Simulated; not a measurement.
# CaF6Pd, r2SCAN with spin-orbit coupling: a self-consistent calculation at fixed positions

Program: an electronic-structure code (development build), plane waves with its own PAW datasets. The cell matches entry 1537399 of the Crystallography Open Database, at 1.015 times its volume per atom.

## Input

Lengths are in Å, energies in eV and positions fractional. Keys for the starting density, mixing and convergence are left out.

```yaml
crystal:
  lattice:
    - [2.60825, -4.517619, 0.0]
    - [-2.60825, 1.50587, 4.888162]
    - [-2.60825, -4.517619, 0.0]
  atoms:
    - { symbol: Ca, position: [0.0, 0.5, 0.5] }
    - { symbol: F, position: [0.154, 0.79, 0.751] }
    - { symbol: F, position: [0.541, 0.79, 0.095] }
    - { symbol: F, position: [0.885, 0.79, 0.364] }
    - { symbol: F, position: [0.846, 0.21, 0.249] }
    - { symbol: F, position: [0.459, 0.21, 0.905] }
    - { symbol: F, position: [0.115, 0.21, 0.636] }
    - { symbol: Pd, position: [0.0, 0.0, 0.0], spin: 1, spin_axis: [-0.5, -0.86603, 0.0] }
kpoints:
  mp_grid: { grid: [5, 4, 4], shift: [0.5, 0.5, 0.5] }
magnetization:
  noncollinear: true
  spin_orbit: true
scf:
  occupations: { method: fermi_dirac, width: 0.0157 }
hamiltonian:
  pseudopotentials: { kind: paw_fr }
  xc: r2scan
basis:
  ecutwfc: 500
```

## Result

- Free energy: -13660.5013 eV per cell, -1707.5627 eV per atom (its zero depends on the PAW datasets)
- Energy extrapolated to zero smearing: -13660.5013 eV per cell
- Valence electrons: 70
- k-points at the start of the run: 40
- Spin: spinor wavefunctions, with every site's spin moment under 0.01 μB

Electrons near each atom are the smooth valence density's integral over a sphere (radii in Å: Ca 1.40, F 0.96, Pd 1.40). The spheres may overlap, only waves up to 11 Å⁻¹ are summed, and the values aren't ionic charges.

| Atom | Electrons |
|---|---|
| Ca 1 | 8.58 |
| F 2 | 6.74 |
| F 3 | 6.74 |
| F 4 | 6.74 |
| F 5 | 6.74 |
| F 6 | 6.74 |
| F 7 | 6.74 |
| Pd 8 | 18.17 |

Long-wave Fourier components of the smooth valence density, as its integral over the cell times exp(-iG·r), in electrons:

| h k l | d, Å | Re | Im |
|---|---|---|---|
| 0 1 0 | 4.888 | 16.8 | 0.00 |
| 0 0 1 | 4.317 | 9.01 | 0.00 |
| 1 -1 0 | 4.317 | 9.01 | 0.00 |
| 1 0 1 | 4.317 | 9.01 | 0.00 |
| 0 1 1 | 3.846 | 24.0 | 0.00 |
| 1 0 0 | 3.846 | 24.0 | 0.00 |
| 1 -1 1 | 3.846 | 24.0 | 0.00 |
| 1 1 1 | 2.847 | 13.4 | 0.00 |
| 0 1 -1 | 2.847 | 13.4 | 0.00 |
| 1 -2 0 | 2.847 | 13.4 | 0.00 |
| 1 -1 -1 | 2.608 | 0.65 | 0.00 |
| 1 0 2 | 2.608 | 0.65 | 0.00 |
| 2 -1 1 | 2.608 | 0.65 | 0.00 |
| 0 2 1 | 2.460 | 4.70 | 0.00 |

This state isn't known to be the ground state.
